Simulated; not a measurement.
# FSn2As2, a composed functional: a self-consistent calculation at fixed positions

Program: an electronic-structure code (development build), plane waves with its own PAW datasets. The cell is a known structure type with other elements put in, then strained and with its atoms displaced. It was generated, and needn't be a real material.

## Input

Lengths are in Å, energies in eV and positions fractional. Keys for the starting density, mixing and convergence are left out.

```yaml
crystal:
  lattice:
    - [3.936348, -0.045682, -0.066897]
    - [-2.007736, 3.186322, 0.091703]
    - [-2.134888, 1.231707, 9.171229]
  atoms:
    - { symbol: F, position: [0.974909, 0.965206, 0.025493] }
    - { symbol: Sn, position: [0.242084, 0.842164, 0.64428] }
    - { symbol: Sn, position: [0.84759, 0.276042, 0.37556] }
    - { symbol: As, position: [0.327842, 0.48784, 0.234868] }
    - { symbol: As, position: [0.583944, 0.368292, 0.787281] }
kpoints:
  mp_grid: { grid: [6, 6, 2], shift: [0.5, 0.0, 0.5] }
magnetization:
  spin_polarized: false
scf:
  occupations: { method: gaussian, width: 0.1035 }
  lower_state_search: "off"
hamiltonian:
  pseudopotentials: { kind: paw }
  xc: { exchange: { slater: 0.61, rpw86: 0.39 }, correlation: pbe }
basis:
  ecutwfc: 420
```

## Result

- Free energy: -22225.5459 eV per cell, -4445.1092 eV per atom (its zero depends on the PAW datasets)
- Energy extrapolated to zero smearing: -22225.5364 eV per cell
- Valence electrons: 65
- k-points at the start of the run: 36
- Spin: not polarised

Electrons near each atom are the smooth valence density's integral over a sphere (radii in Å: F 0.96, Sn 1.40, As 1.40). The spheres may overlap, only waves up to 11 Å⁻¹ are summed, and the values aren't ionic charges.

| Atom | Electrons |
|---|---|
| F 1 | 6.51 |
| Sn 2 | 12.46 |
| Sn 3 | 12.48 |
| As 4 | 14.05 |
| As 5 | 14.07 |

Long-wave Fourier components of the smooth valence density, as its integral over the cell times exp(-iG·r), in electrons:

| h k l | d, Å | Re | Im |
|---|---|---|---|
| 0 0 1 | 9.110 | -5.71 | -0.33 |
| 0 0 2 | 4.555 | -19.3 | 1.50 |
| 1 -1 -1 | 3.369 | -9.10 | 2.99 |
| 1 0 0 | 3.278 | -3.03 | -4.70 |
| 1 -1 0 | 3.242 | -1.14 | -3.10 |
| 1 0 -1 | 3.220 | 1.67 | 9.48 |
| 0 1 0 | 3.128 | -8.51 | -8.39 |
| 0 1 1 | 3.104 | -3.53 | 8.03 |
| 1 -1 -2 | 3.084 | 1.97 | 4.06 |
| 0 0 3 | 3.037 | 9.03 | -3.14 |
| 1 0 1 | 2.965 | -3.10 | -6.01 |
| 1 0 -2 | 2.841 | 34.1 | 7.16 |
| 0 1 -1 | 2.832 | 5.16 | -5.69 |
| 1 -1 1 | 2.813 | 37.9 | -5.26 |

This state isn't known to be the ground state.
